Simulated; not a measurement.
# NiTi, r2SCAN: a self-consistent calculation at fixed positions

Program: an electronic-structure code (development build), plane waves with its own PAW datasets. The cell is a known structure type with other elements put in, at an estimated volume. It was generated, and needn't be a real material.

## Input

Lengths are in Å, energies in eV and positions fractional. Keys for the starting density, mixing and convergence are left out.

```yaml
crystal:
  lattice:
    - [2.938779, 0.0, 0.0]
    - [0.0, 2.938779, 0.0]
    - [0.0, 0.0, 2.938779]
  atoms:
    - { symbol: Ni, position: [0.0, 0.0, 0.0] }
    - { symbol: Ti, position: [0.5, 0.5, 0.5] }
kpoints:
  mp_grid: { grid: [6, 6, 6], shift: [0.5, 0.5, 0.5] }
magnetization:
  spin_polarized: false
scf:
  occupations: { method: fermi_dirac, width: 0.0162 }
  lower_state_search: "off"
hamiltonian:
  pseudopotentials: { kind: paw }
  xc: r2scan
basis:
  ecutwfc: 500
```

## Result

- Free energy: -8350.3249 eV per cell, -4175.1624 eV per atom (its zero depends on the PAW datasets)
- Energy extrapolated to zero smearing: -8350.3237 eV per cell
- Valence electrons: 30
- k-points at the start of the run: 10
- Spin: not polarised

Electrons near each atom are the smooth valence density's integral over a sphere (radii in Å: Ni 1.38, Ti 1.40). The spheres may overlap, only waves up to 11 Å⁻¹ are summed, and the values aren't ionic charges.

| Atom | Electrons |
|---|---|
| Ni 1 | 18.06 |
| Ti 2 | 11.30 |

Long-wave Fourier components of the smooth valence density, as its integral over the cell times exp(-iG·r), in electrons:

| h k l | d, Å | Re | Im |
|---|---|---|---|
| 0 0 1 | 2.939 | 6.37 | 0.00 |
| 0 1 0 | 2.939 | 6.37 | 0.00 |
| 1 0 0 | 2.939 | 6.37 | 0.00 |
| 0 1 1 | 2.078 | 15.8 | 0.00 |
| 0 1 -1 | 2.078 | 15.8 | 0.00 |
| 1 0 1 | 2.078 | 15.8 | 0.00 |
| 1 0 -1 | 2.078 | 15.8 | 0.00 |
| 1 1 0 | 2.078 | 15.8 | 0.00 |
| 1 -1 0 | 2.078 | 15.8 | 0.00 |
| 1 1 1 | 1.697 | 5.12 | 0.00 |
| 1 1 -1 | 1.697 | 5.12 | 0.00 |
| 1 -1 1 | 1.697 | 5.12 | 0.00 |
| 1 -1 -1 | 1.697 | 5.12 | 0.00 |
| 0 0 2 | 1.469 | 10.5 | 0.00 |

This state isn't known to be the ground state.
